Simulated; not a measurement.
# B4Tb2, a composed functional: a self-consistent calculation at fixed positions

Program: an electronic-structure code (development build), plane waves with its own PAW datasets. The cell is strained, with displaced atoms. It was generated, and needn't be a real material.

## Input

Lengths are in Å, energies in eV and positions fractional. Keys for the starting density, mixing and convergence are left out.

```yaml
crystal:
  lattice:
    - [5.129043, 2.981874, 0.017881]
    - [-1.674129, 2.920297, 0.022516]
    - [-0.002734, 0.029094, 3.979881]
  atoms:
    - { symbol: B, position: [0.148771, 0.493989, 0.534098] }
    - { symbol: B, position: [0.653032, 0.954159, 0.495821] }
    - { symbol: B, position: [0.335523, 0.035104, 0.505232] }
    - { symbol: B, position: [0.829216, 0.501314, 0.481178] }
    - { symbol: Tb, position: [0.001354, 0.010621, 0.019964] }
    - { symbol: Tb, position: [0.520551, 0.48164, 0.952284] }
kpoints:
  mp_grid: { grid: [3, 5, 5], shift: [0.5, 0.0, 0.0] }
magnetization:
  spin_polarized: false
scf:
  occupations: { method: fermi_dirac }
  lower_state_search: standard
hamiltonian:
  pseudopotentials: { kind: paw }
  xc: { exchange: r2scan, correlation: pbe }
basis:
  ecutwfc: 500
```

## Result

- Free energy: -20529.3374 eV per cell, -3421.5562 eV per atom (its zero depends on the PAW datasets)
- Energy extrapolated to zero smearing: -20529.2820 eV per cell
- Valence electrons: 50
- k-points at the start of the run: 38
- Spin: not polarised

Electrons near each atom are the smooth valence density's integral over a sphere (radii in Å: B 1.15, Tb 1.40). The spheres may overlap, only waves up to 11 Å⁻¹ are summed, and the values aren't ionic charges.

| Atom | Electrons |
|---|---|
| B 1 | 2.79 |
| B 2 | 2.89 |
| B 3 | 2.79 |
| B 4 | 2.88 |
| Tb 5 | 16.87 |
| Tb 6 | 16.91 |

Long-wave Fourier components of the smooth valence density, as the integral over the cell of the density times exp(-iG·r), in electrons:

| h k l | d, Å | Re | Im |
|---|---|---|---|
| 1 0 0 | 5.933 | 0.10 | 2.06 |
| 0 0 1 | 3.980 | 19.3 | 2.60 |
| 0 1 0 | 3.366 | -0.06 | -2.22 |
| 1 0 1 | 3.314 | 0.67 | -3.78 |
| 1 0 -1 | 3.296 | 0.55 | 6.44 |
| 2 0 0 | 2.966 | 20.1 | -3.38 |
| 1 1 0 | 2.935 | 19.1 | -1.29 |
| 1 -1 0 | 2.920 | 20.0 | -2.16 |
| 0 1 1 | 2.587 | 0.73 | -6.17 |
| 0 1 -1 | 2.553 | 0.17 | 2.47 |
| 2 0 1 | 2.385 | 20.4 | -0.80 |
| 1 1 1 | 2.379 | 20.2 | 0.89 |
| 2 0 -1 | 2.372 | 18.4 | -3.76 |
| 1 -1 -1 | 2.364 | 18.7 | -2.98 |

This state isn't known to be the ground state. Spin polarisation was switched off, and a magnetic state may lie much lower.
